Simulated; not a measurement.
# MnFe2Si, a composed functional: a self-consistent calculation at fixed positions

Program: an electronic-structure code (development build), plane waves with its own PAW datasets. The cell matches entry 1539791 of the Crystallography Open Database, at 1.014 times its volume per atom.

## Input

Lengths are in Å, energies in eV and positions fractional. Keys for the starting density, mixing and convergence are left out.

```yaml
crystal:
  lattice:
    - [0.0, 2.80773869, 2.80773869]
    - [2.80773869, 0.0, 2.80773869]
    - [2.80773869, 2.80773869, 0.0]
  atoms:
    - { symbol: Mn, position: [0.0, 0.0, 0.0], spin: 4.5 }
    - { symbol: Fe, position: [0.25, 0.25, 0.25], spin: -4.0 }
    - { symbol: Fe, position: [0.75, 0.75, 0.75], spin: 4.0 }
    - { symbol: Si, position: [0.5, 0.5, 0.5], spin: 0.0 }
kpoints:
  mp_grid: { grid: [6, 6, 6], shift: [0, 0, 0] }
magnetization:
  spin_polarized: true
scf:
  occupations: { method: fermi_dirac }
hamiltonian:
  pseudopotentials: { kind: paw }
  xc: { exchange: pbesol, correlation: pbesol, exx: { coeff: 0.232 } }
basis:
  ecutwfc: 420
```

## Result

- Free energy: -13413.6858 eV per cell, -3353.4215 eV per atom (its zero depends on the PAW datasets)
- Energy extrapolated to zero smearing: -13413.6814 eV per cell
- Valence electrons: 51
- k-points at the start of the run: 16
- Spin: collinear
- Total spin moment of the cell: about 3.0 μB

Electrons near each atom are the smooth valence density's integral over a sphere (radii in Å: Mn 1.40, Fe 1.40, Si 1.40). The spheres may overlap, only waves up to 11 Å⁻¹ are summed, and the values aren't ionic charges. The spin moments are the program's own, from other spheres that don't overlap.

| Atom | Electrons | Spin moment, μB |
|---|---|---|
| Mn 1 | 15.00 | 3.36 |
| Fe 2 | 16.26 | -2.03 |
| Fe 3 | 16.36 | 1.61 |
| Si 4 | 3.98 | -0.01 |

Long-wave Fourier components of the smooth valence density, as its integral over the cell times exp(-iG·r), in electrons:

| h k l | d, Å | Re | Im |
|---|---|---|---|
| 0 0 1 | 3.242 | 9.55 | 0.07 |
| 0 1 0 | 3.242 | 9.55 | 0.07 |
| 1 0 0 | 3.242 | 9.55 | 0.06 |
| 1 1 1 | 3.242 | 9.55 | -0.07 |
| 0 1 1 | 2.808 | -11.2 | 0.00 |
| 1 0 1 | 2.808 | -11.2 | 0.00 |
| 1 1 0 | 2.808 | -11.2 | 0.00 |
| 0 1 -1 | 1.985 | 24.0 | 0.00 |
| 1 0 -1 | 1.985 | 24.1 | 0.00 |
| 1 1 2 | 1.985 | 24.0 | 0.00 |
| 1 2 1 | 1.985 | 24.0 | 0.00 |
| 1 -1 0 | 1.985 | 24.1 | 0.00 |
| 2 1 1 | 1.985 | 24.1 | 0.00 |
| 0 1 2 | 1.693 | 6.35 | -0.02 |

This state isn't known to be the ground state.
